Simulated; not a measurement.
# Tm4InSn4Ni2, PBE: a self-consistent calculation at fixed positions

Program: an electronic-structure code (development build), plane waves with its own PAW datasets. The cell is a known structure type with other elements put in, then strained and with its atoms displaced. It was generated, and needn't be a real material.

## Input

Lengths are in Å, energies in eV and positions fractional. Keys for the starting density, mixing and convergence are left out.

```yaml
crystal:
  lattice:
    - [-0.003061, 4.409242, -0.115784]
    - [7.786788, -2.210213, -0.08309]
    - [2.375726, 0.181034, -6.944379]
  atoms:
    - { symbol: Tm, position: [0.403736, 0.798871, 0.39131] }
    - { symbol: Tm, position: [0.627839, 0.178853, 0.600232] }
    - { symbol: Tm, position: [0.351808, 0.679091, 0.918134] }
    - { symbol: Tm, position: [0.656253, 0.296219, 0.063127] }
    - { symbol: In, position: [0.0256, 0.011302, 0.982766] }
    - { symbol: Sn, position: [0.227323, 0.396907, 0.746401] }
    - { symbol: Sn, position: [0.769837, 0.589204, 0.273698] }
    - { symbol: Sn, position: [0.073378, 0.125291, 0.339047] }
    - { symbol: Sn, position: [0.91932, 0.864471, 0.667002] }
    - { symbol: Ni, position: [0.203998, 0.439046, 0.358847] }
    - { symbol: Ni, position: [0.78877, 0.577658, 0.642053] }
kpoints:
  mp_grid: { grid: [4, 3, 3], shift: [0.0, 0.5, 0.5] }
magnetization:
  spin_polarized: false
scf:
  occupations: { method: fermi_dirac }
  lower_state_search: "off"
hamiltonian:
  pseudopotentials: { kind: paw }
  xc: pbe
basis:
  ecutwfc: 420
```

## Result

- Free energy: -93024.0129 eV per cell, -8456.7284 eV per atom (its zero depends on the PAW datasets)
- Energy extrapolated to zero smearing: -93023.2369 eV per cell
- Valence electrons: 197
- k-points at the start of the run: 19
- Spin: not polarised

Electrons near each atom are the smooth valence density's integral over a sphere (radii in Å: Tm 1.40, In 1.40, Sn 1.40, Ni 1.38). The spheres may overlap, only waves up to 11 Å⁻¹ are summed, and the values aren't ionic charges.

| Atom | Electrons |
|---|---|
| Tm 1 | 20.94 |
| Tm 2 | 20.96 |
| Tm 3 | 20.97 |
| Tm 4 | 20.94 |
| In 5 | 11.50 |
| Sn 6 | 12.54 |
| Sn 7 | 12.53 |
| Sn 8 | 12.62 |
| Sn 9 | 12.74 |
| Ni 10 | 17.78 |
| Ni 11 | 17.88 |

Long-wave Fourier components of the smooth valence density, as its integral over the cell times exp(-iG·r), in electrons:

| h k l | d, Å | Re | Im |
|---|---|---|---|
| 0 1 0 | 7.319 | -22.5 | 0.35 |
| 0 0 1 | 6.893 | -20.5 | 3.03 |
| 0 1 1 | 6.179 | -7.59 | -3.67 |
| 0 1 -1 | 4.334 | 4.34 | -5.29 |
| 1 -1 0 | 4.240 | -8.83 | 6.70 |
| 1 0 0 | 4.196 | -10.6 | 2.43 |
| 1 0 1 | 3.846 | -14.4 | -2.90 |
| 0 2 1 | 3.816 | 1.85 | 1.01 |
| 1 -1 -1 | 3.692 | -6.02 | -5.54 |
| 0 2 0 | 3.660 | -17.6 | -10.3 |
| 0 1 2 | 3.632 | -14.3 | -10.9 |
| 1 -1 1 | 3.536 | 10.8 | -0.16 |
| 0 0 2 | 3.446 | 4.99 | 7.40 |
| 1 0 -1 | 3.369 | 9.84 | -4.87 |

This state isn't known to be the ground state.
